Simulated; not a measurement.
# Pt8Li16, PBEsol: a self-consistent calculation at fixed positions

Program: an electronic-structure code (development build), plane waves with its own PAW datasets. The cell is strained, with displaced atoms. It was generated, and needn't be a real material.

## Input

Lengths are in Å, energies in eV and positions fractional. Keys for the starting density, mixing and convergence are left out.

```yaml
crystal:
  lattice:
    - [-0.092656, 7.351191, -2.696672]
    - [-6.420062, 3.715444, -0.11006]
    - [2.195537, 3.650026, 5.396552]
  atoms:
    - { symbol: Pt, position: [0.009143, 0.991113, 0.988902] }
    - { symbol: Pt, position: [0.013613, 0.503694, 0.498423] }
    - { symbol: Pt, position: [0.494887, 0.257661, 0.749467] }
    - { symbol: Pt, position: [0.227213, 0.373135, 0.141559] }
    - { symbol: Pt, position: [0.499616, 0.744714, 0.247329] }
    - { symbol: Pt, position: [0.247251, 0.879319, 0.614648] }
    - { symbol: Pt, position: [0.752329, 0.128296, 0.384003] }
    - { symbol: Pt, position: [0.750119, 0.629563, 0.880833] }
    - { symbol: Li, position: [0.123032, 0.108375, 0.317662] }
    - { symbol: Li, position: [0.126243, 0.611037, 0.812189] }
    - { symbol: Li, position: [0.642491, 0.345164, 0.0594] }
    - { symbol: Li, position: [0.368063, 0.484313, 0.449695] }
    - { symbol: Li, position: [0.634925, 0.843438, 0.573099] }
    - { symbol: Li, position: [0.379013, 0.991375, 0.928397] }
    - { symbol: Li, position: [0.867567, 0.241346, 0.687285] }
    - { symbol: Li, position: [0.871838, 0.72783, 0.190196] }
    - { symbol: Li, position: [0.115363, 0.282917, 0.809217] }
    - { symbol: Li, position: [0.123552, 0.755429, 0.309344] }
    - { symbol: Li, position: [0.618784, 0.035718, 0.069013] }
    - { symbol: Li, position: [0.367399, 0.141152, 0.441901] }
    - { symbol: Li, position: [0.637375, 0.507252, 0.553515] }
    - { symbol: Li, position: [0.373069, 0.642531, 0.920682] }
    - { symbol: Li, position: [0.877593, 0.38182, 0.191483] }
    - { symbol: Li, position: [0.870858, 0.897903, 0.69629] }
kpoints:
  mp_grid: { grid: [3, 3, 3], shift: [0.5, 0.5, 0.0] }
magnetization:
  spin_polarized: false
scf:
  occupations: { method: fermi_dirac }
  lower_state_search: "off"
hamiltonian:
  pseudopotentials: { kind: paw }
  xc: pbesol
basis:
  ecutwfc: 420
```

## Result

- Free energy: -102329.4600 eV per cell, -4263.7275 eV per atom (its zero depends on the PAW datasets)
- Energy extrapolated to zero smearing: -102329.3686 eV per cell
- Valence electrons: 192
- k-points at the start of the run: 14
- Spin: not polarised

Electrons near each atom are the smooth valence density's integral over a sphere (radii in Å: Pt 1.40, Li 1.40). The spheres may overlap, only waves up to 11 Å⁻¹ are summed, and the values aren't ionic charges.

| Atom | Electrons |
|---|---|
| Pt 1 | 16.95 |
| Pt 2 | 17.04 |
| Pt 3 | 16.95 |
| Pt 4 | 17.01 |
| Pt 5 | 16.95 |
| Pt 6 | 16.97 |
| Pt 7 | 16.95 |
| Pt 8 | 16.96 |
| Li 9 | 2.93 |
| Li 10 | 2.95 |
| Li 11 | 2.85 |
| Li 12 | 2.93 |
| Li 13 | 2.86 |
| Li 14 | 2.87 |
| Li 15 | 2.91 |
| Li 16 | 2.90 |
| Li 17 | 2.91 |
| Li 18 | 2.92 |
| Li 19 | 2.84 |
| Li 20 | 2.91 |
| Li 21 | 2.89 |
| Li 22 | 2.87 |
| Li 23 | 2.93 |
| Li 24 | 2.92 |

Long-wave Fourier components of the smooth valence density, as its integral over the cell times exp(-iG·r), in electrons:

| h k l | d, Å | Re | Im |
|---|---|---|---|
| 0 0 1 | 6.620 | -2.34 | -0.01 |
| 1 0 0 | 6.594 | 3.34 | -2.20 |
| 1 1 0 | 6.520 | -0.87 | -0.20 |
| 0 1 0 | 6.408 | -1.32 | 0.23 |
| 1 0 1 | 5.464 | -0.46 | 1.29 |
| 0 1 -1 | 5.005 | 0.61 | -0.09 |
| 1 1 1 | 4.923 | -4.04 | -0.44 |
| 1 1 -1 | 4.410 | 0.59 | -5.16 |
| 0 1 1 | 4.287 | 0.11 | 3.90 |
| 1 0 -1 | 4.147 | 1.75 | 3.30 |
| 2 1 0 | 3.815 | -2.26 | 4.56 |
| 1 -1 0 | 3.748 | -0.27 | 0.29 |
| 1 2 0 | 3.708 | 84.6 | -0.87 |
| 2 1 1 | 3.673 | 86.4 | -0.07 |

This state isn't known to be the ground state.
